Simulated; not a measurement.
# Nb2Ir6, revPBE: a self-consistent calculation at fixed positions

Program: an electronic-structure code (development build), plane waves with its own PAW datasets. The cell is disordered. It was generated, and needn't be a real material.

## Input

Lengths are in Å, energies in eV and positions fractional. Keys for the starting density, mixing and convergence are left out.

```yaml
crystal:
  lattice:
    - [4.591843, 0.297257, 0.391674]
    - [-0.068231, 5.367804, -0.341431]
    - [-1.248935, -0.364667, 5.329652]
  atoms:
    - { symbol: Nb, position: [0.693884, 0.465839, 0.258892] }
    - { symbol: Nb, position: [0.589705, 0.986365, 0.464532] }
    - { symbol: Ir, position: [0.332084, 0.673806, 0.91642] }
    - { symbol: Ir, position: [0.653927, 0.043208, 0.954789] }
    - { symbol: Ir, position: [0.064009, 0.829231, 0.271664] }
    - { symbol: Ir, position: [0.164251, 0.203772, 0.065044] }
    - { symbol: Ir, position: [0.82039, 0.393489, 0.733127] }
    - { symbol: Ir, position: [0.236562, 0.440181, 0.492334] }
kpoints:
  mp_grid: { grid: [4, 4, 4], shift: [0.5, 0.0, 0.0] }
magnetization:
  spin_polarized: false
scf:
  occupations: { method: fermi_dirac }
  lower_state_search: "off"
hamiltonian:
  pseudopotentials: { kind: paw }
  xc: revpbe
basis:
  ecutwfc: 420
```

## Result

- Free energy: -80781.3214 eV per cell, -10097.6652 eV per atom (its zero depends on the PAW datasets)
- Energy extrapolated to zero smearing: -80781.1692 eV per cell
- Valence electrons: 128
- k-points at the start of the run: 32
- Spin: not polarised

Electrons near each atom are the smooth valence density's integral over a sphere (radii in Å: Nb 1.40, Ir 1.40). The spheres may overlap, only waves up to 11 Å⁻¹ are summed, and the values aren't ionic charges.

| Atom | Electrons |
|---|---|
| Nb 1 | 11.68 |
| Nb 2 | 11.43 |
| Ir 3 | 16.13 |
| Ir 4 | 16.35 |
| Ir 5 | 16.29 |
| Ir 6 | 16.35 |
| Ir 7 | 16.19 |
| Ir 8 | 16.32 |

Long-wave Fourier components of the smooth valence density, as its integral over the cell times exp(-iG·r), in electrons:

| h k l | d, Å | Re | Im |
|---|---|---|---|
| 0 0 1 | 5.386 | 10.6 | -7.82 |
| 0 1 0 | 5.335 | -6.18 | -7.65 |
| 1 0 0 | 4.565 | 0.44 | -4.41 |
| 0 1 -1 | 4.040 | 6.26 | 7.99 |
| 1 0 -1 | 3.759 | 6.66 | 6.35 |
| 0 1 1 | 3.582 | 19.4 | -9.84 |
| 1 1 0 | 3.518 | 3.72 | 5.09 |
| 1 -1 0 | 3.421 | -14.6 | 10.8 |
| 1 0 1 | 3.259 | -9.94 | -9.93 |
| 1 1 -1 | 3.240 | 2.51 | -9.24 |
| 1 -1 -1 | 2.929 | 15.3 | 22.1 |
| 1 -1 1 | 2.848 | -14.8 | -13.3 |
| 1 1 1 | 2.719 | 12.5 | -9.09 |
| 0 0 2 | 2.693 | 8.92 | 10.5 |

This state isn't known to be the ground state.
